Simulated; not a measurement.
# O8B4Li4, a composed functional: a self-consistent calculation at fixed positions

Program: an electronic-structure code (development build), plane waves with its own PAW datasets. The cell matches entry 2310701 of the Crystallography Open Database, at 1.004 times its volume per atom.

## Input

Lengths are in Å, energies in eV and positions fractional. Keys for the starting density, mixing and convergence are left out.

```yaml
crystal:
  lattice:
    - [5.845949, 0.0, 0.0]
    - [0.0, 4.35392, 0.0]
    - [-2.741427, 0.0, 5.84701]
  atoms:
    - { symbol: O, position: [0.0846, 0.355, 0.2592] }
    - { symbol: O, position: [0.9154, 0.855, 0.2408] }
    - { symbol: O, position: [0.9154, 0.645, 0.7408] }
    - { symbol: O, position: [0.0846, 0.145, 0.7592] }
    - { symbol: B, position: [0.1233, 0.6735, 0.272] }
    - { symbol: B, position: [0.8767, 0.1735, 0.228] }
    - { symbol: B, position: [0.8767, 0.3265, 0.728] }
    - { symbol: B, position: [0.1233, 0.8265, 0.772] }
    - { symbol: O, position: [0.3548, 0.7741, 0.3169] }
    - { symbol: O, position: [0.6452, 0.2741, 0.1831] }
    - { symbol: O, position: [0.6452, 0.2259, 0.6831] }
    - { symbol: O, position: [0.3548, 0.7259, 0.8169] }
    - { symbol: Li, position: [0.4322, 0.2131, 0.3437] }
    - { symbol: Li, position: [0.5678, 0.7131, 0.1563] }
    - { symbol: Li, position: [0.5678, 0.7869, 0.6563] }
    - { symbol: Li, position: [0.4322, 0.2869, 0.8437] }
kpoints:
  mp_grid: { grid: [4, 4, 3], shift: [0.5, 0.0, 0.0] }
magnetization:
  spin_polarized: false
scf:
  occupations: { method: gaussian, width: 0.0515 }
  lower_state_search: "off"
hamiltonian:
  pseudopotentials: { kind: paw }
  xc: { exchange: r2scan, correlation: pbe }
basis:
  ecutwfc: 500
```

## Result

- Free energy: -6016.0609 eV per cell, -376.0038 eV per atom (its zero depends on the PAW datasets)
- Energy extrapolated to zero smearing: -6016.0609 eV per cell
- Valence electrons: 72
- k-points at the start of the run: 18
- Spin: not polarised

Electrons near each atom are the smooth valence density's integral over a sphere (radii in Å: O 0.95, B 1.15, Li 1.40). The spheres may overlap, only waves up to 11 Å⁻¹ are summed, and the values aren't ionic charges.

| Atom | Electrons |
|---|---|
| O 1 | 6.09 |
| O 2 | 6.09 |
| O 3 | 6.09 |
| O 4 | 6.09 |
| B 5 | 5.33 |
| B 6 | 5.33 |
| B 7 | 5.33 |
| B 8 | 5.33 |
| O 9 | 5.97 |
| O 10 | 5.97 |
| O 11 | 5.97 |
| O 12 | 5.97 |
| Li 13 | 3.61 |
| Li 14 | 3.61 |
| Li 15 | 3.61 |
| Li 16 | 3.61 |

Long-wave Fourier components of the smooth valence density, as its integral over the cell times exp(-iG·r), in electrons:

| h k l | d, Å | Re | Im |
|---|---|---|---|
| 1 0 0 | 5.293 | 2.37 | 0.00 |
| 0 1 1 | 3.492 | -1.22 | 0.00 |
| 0 1 -1 | 3.492 | -1.22 | 0.00 |
| 1 1 0 | 3.362 | 7.65 | 0.00 |
| 1 -1 0 | 3.362 | -7.65 | 0.00 |
| 1 1 -1 | 3.329 | -2.33 | 0.00 |
| 1 -1 -1 | 3.329 | -2.33 | 0.00 |
| 1 0 -2 | 3.197 | -25.5 | 0.00 |
| 0 0 2 | 2.924 | -37.0 | 0.00 |
| 2 0 0 | 2.647 | 8.38 | 0.00 |
| 1 1 1 | 2.625 | 5.88 | 0.00 |
| 1 -1 1 | 2.625 | 5.88 | 0.00 |
| 2 0 -2 | 2.582 | 7.36 | 0.00 |
| 1 1 -2 | 2.577 | -5.47 | 0.00 |

This state isn't known to be the ground state.
